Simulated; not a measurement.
# LuSi2Cr2C, PBE: a self-consistent calculation at fixed positions

Program: an electronic-structure code (development build), plane waves with its own PAW datasets. The cell is a known structure type with other elements put in, at an estimated volume. It was generated, and needn't be a real material.

## Input

Lengths are in Å, energies in eV and positions fractional. Keys for the starting density, mixing and convergence are left out.

```yaml
crystal:
  lattice:
    - [3.907881, 0.0, 0.0]
    - [0.0, 3.907881, 0.0]
    - [0.0, 0.0, 5.147226]
  atoms:
    - { symbol: Lu, position: [0.0, 0.0, 0.0] }
    - { symbol: Si, position: [0.5, 0.5, 0.224] }
    - { symbol: Si, position: [0.5, 0.5, 0.776] }
    - { symbol: Cr, position: [0.0, 0.5, 0.5] }
    - { symbol: Cr, position: [0.5, 0.0, 0.5] }
    - { symbol: C, position: [0.0, 0.0, 0.5] }
kpoints:
  mp_grid: { grid: [5, 5, 4], shift: [0.0, 0.0, 0.5] }
magnetization:
  spin_polarized: false
scf:
  occupations: { method: methfessel_paxton, width: 0.0408 }
  lower_state_search: "off"
hamiltonian:
  pseudopotentials: { kind: paw }
  xc: pbe
basis:
  ecutwfc: 420
```

## Result

- Free energy: -23012.9375 eV per cell, -3835.4896 eV per atom (its zero depends on the PAW datasets)
- Energy extrapolated to zero smearing: -23012.9374 eV per cell
- Valence electrons: 65
- k-points at the start of the run: 12
- Spin: not polarised

Electrons near each atom are the smooth valence density's integral over a sphere (radii in Å: Lu 1.40, Si 1.40, Cr 1.40, C 1.06). The spheres may overlap, only waves up to 11 Å⁻¹ are summed, and the values aren't ionic charges.

| Atom | Electrons |
|---|---|
| Lu 1 | 22.97 |
| Si 2 | 3.85 |
| Si 3 | 3.85 |
| Cr 4 | 14.31 |
| Cr 5 | 14.31 |
| C 6 | 4.01 |

Long-wave Fourier components of the smooth valence density, as its integral over the cell times exp(-iG·r), in electrons:

| h k l | d, Å | Re | Im |
|---|---|---|---|
| 0 0 1 | 5.147 | -5.11 | 0.00 |
| 0 1 0 | 3.908 | 18.7 | 0.00 |
| 1 0 0 | 3.908 | 18.7 | 0.00 |
| 0 1 1 | 3.112 | 14.7 | 0.00 |
| 0 1 -1 | 3.112 | 14.7 | 0.00 |
| 1 0 1 | 3.112 | 14.7 | 0.00 |
| 1 0 -1 | 3.112 | 14.7 | 0.00 |
| 1 1 0 | 2.763 | 2.36 | 0.00 |
| 1 -1 0 | 2.763 | 2.36 | 0.00 |
| 0 0 2 | 2.574 | 33.1 | 0.00 |
| 1 1 1 | 2.435 | 29.2 | 0.00 |
| 1 1 -1 | 2.435 | 29.2 | 0.00 |
| 1 -1 1 | 2.435 | 29.2 | 0.00 |
| 1 -1 -1 | 2.435 | 29.2 | 0.00 |

This state isn't known to be the ground state.
